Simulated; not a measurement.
# O16Yb8H8, PBE: a self-consistent calculation at fixed positions

Program: an electronic-structure code (development build), plane waves with its own PAW datasets. The cell is disordered. It was generated, and needn't be a real material.

## Input

Lengths are in Å, energies in eV and positions fractional. Keys for the starting density, mixing and convergence are left out.

```yaml
crystal:
  lattice:
    - [7.852393, 0.390705, -0.836677]
    - [-0.093951, 6.988192, 0.860019]
    - [0.729237, -0.364223, 6.153647]
  atoms:
    - { symbol: O, position: [0.914702, 0.174707, 0.364963] }
    - { symbol: O, position: [0.818792, 0.784123, 0.132029] }
    - { symbol: O, position: [0.946857, 0.961051, 0.034155] }
    - { symbol: O, position: [0.293184, 0.974358, 0.414017] }
    - { symbol: O, position: [0.095545, 0.059655, 0.439808] }
    - { symbol: O, position: [0.89367, 0.828609, 0.581327] }
    - { symbol: O, position: [0.62295, 0.366748, 0.799937] }
    - { symbol: O, position: [0.745688, 0.629552, 0.874547] }
    - { symbol: Yb, position: [0.221914, 0.019128, 0.802958] }
    - { symbol: Yb, position: [0.200389, 0.462692, 0.645894] }
    - { symbol: Yb, position: [0.815038, 0.499289, 0.525372] }
    - { symbol: Yb, position: [0.222593, 0.660089, 0.144365] }
    - { symbol: Yb, position: [0.555211, 0.850691, 0.576895] }
    - { symbol: Yb, position: [0.932314, 0.374016, 0.028805] }
    - { symbol: Yb, position: [0.650229, 0.059226, 0.988532] }
    - { symbol: Yb, position: [0.486977, 0.337532, 0.315643] }
    - { symbol: O, position: [0.477678, 0.835858, 0.201194] }
    - { symbol: O, position: [0.496623, 0.523068, 0.67583] }
    - { symbol: O, position: [0.631284, 0.671482, 0.261342] }
    - { symbol: O, position: [0.985242, 0.18526, 0.617267] }
    - { symbol: O, position: [0.45855, 0.224927, 0.695266] }
    - { symbol: O, position: [0.540532, 0.582665, 0.92922] }
    - { symbol: O, position: [0.892009, 0.944752, 0.314003] }
    - { symbol: O, position: [0.419689, 0.38995, 0.916266] }
    - { symbol: H, position: [0.679324, 0.556191, 0.082806] }
    - { symbol: H, position: [0.691558, 0.863975, 0.270247] }
    - { symbol: H, position: [0.879627, 0.14643, 0.805145] }
    - { symbol: H, position: [0.889924, 0.98379, 0.740127] }
    - { symbol: H, position: [0.175493, 0.322688, 0.241599] }
    - { symbol: H, position: [0.97986, 0.687964, 0.320738] }
    - { symbol: H, position: [0.81754, 0.838924, 0.811921] }
    - { symbol: H, position: [0.098656, 0.847684, 0.559071] }
kpoints:
  mp_grid: { grid: [3, 3, 3], shift: [0.5, 0.5, 0.0] }
magnetization:
  spin_polarized: false
scf:
  occupations: { method: fermi_dirac, width: 0.0104 }
  lower_state_search: "off"
hamiltonian:
  pseudopotentials: { kind: paw }
  xc: pbe
basis:
  ecutwfc: 420
```

## Result

- Free energy: -119517.0426 eV per cell, -3734.9076 eV per atom (its zero depends on the PAW datasets)
- Energy extrapolated to zero smearing: -119517.0382 eV per cell
- Valence electrons: 296
- k-points at the start of the run: 14
- Spin: not polarised

Electrons near each atom are the smooth valence density's integral over a sphere (radii in Å: O 0.95, Yb 1.40, H 0.66). The spheres may overlap, only waves up to 11 Å⁻¹ are summed, and the values aren't ionic charges.

| Atom | Electrons |
|---|---|
| O 1 | 5.57 |
| O 2 | 5.53 |
| O 3 | 5.51 |
| O 4 | 5.49 |
| O 5 | 5.55 |
| O 6 | 5.52 |
| O 7 | 5.59 |
| O 8 | 5.60 |
| Yb 9 | 22.11 |
| Yb 10 | 22.12 |
| Yb 11 | 22.15 |
| Yb 12 | 22.06 |
| Yb 13 | 22.12 |
| Yb 14 | 22.13 |
| Yb 15 | 22.20 |
| Yb 16 | 22.07 |
| O 17 | 5.54 |
| O 18 | 5.65 |
| O 19 | 5.62 |
| O 20 | 5.60 |
| O 21 | 5.56 |
| O 22 | 5.58 |
| O 23 | 5.44 |
| O 24 | 5.58 |
| H 25 | 0.59 |
| H 26 | 0.59 |
| H 27 | 0.65 |
| H 28 | 0.56 |
| H 29 | 0.60 |
| H 30 | 0.62 |
| H 31 | 0.56 |
| H 32 | 0.50 |

Long-wave Fourier components of the smooth valence density, as the integral over the cell of the density times exp(-iG·r), in electrons:

| h k l | d, Å | Re | Im |
|---|---|---|---|
| 1 0 0 | 7.904 | -14.5 | 9.80 |
| 0 1 0 | 7.027 | -16.5 | -5.51 |
| 0 0 1 | 6.196 | -2.34 | 12.4 |
| 1 1 0 | 5.311 | -4.69 | -8.27 |
| 1 -1 0 | 5.194 | -3.60 | 7.89 |
| 1 0 1 | 4.894 | 17.3 | 3.74 |
| 1 0 -1 | 4.859 | -4.86 | 5.98 |
| 0 1 1 | 4.795 | 22.7 | -0.05 |
| 0 1 -1 | 4.512 | -1.57 | -11.7 |
| 1 1 1 | 4.138 | 40.7 | -3.23 |
| 1 -1 -1 | 4.062 | -30.4 | -0.26 |
| 2 0 0 | 3.952 | -1.30 | -7.29 |
| 1 1 -1 | 3.934 | -4.87 | 41.9 |
| 1 -1 1 | 3.904 | -22.7 | 20.1 |

This state isn't known to be the ground state.
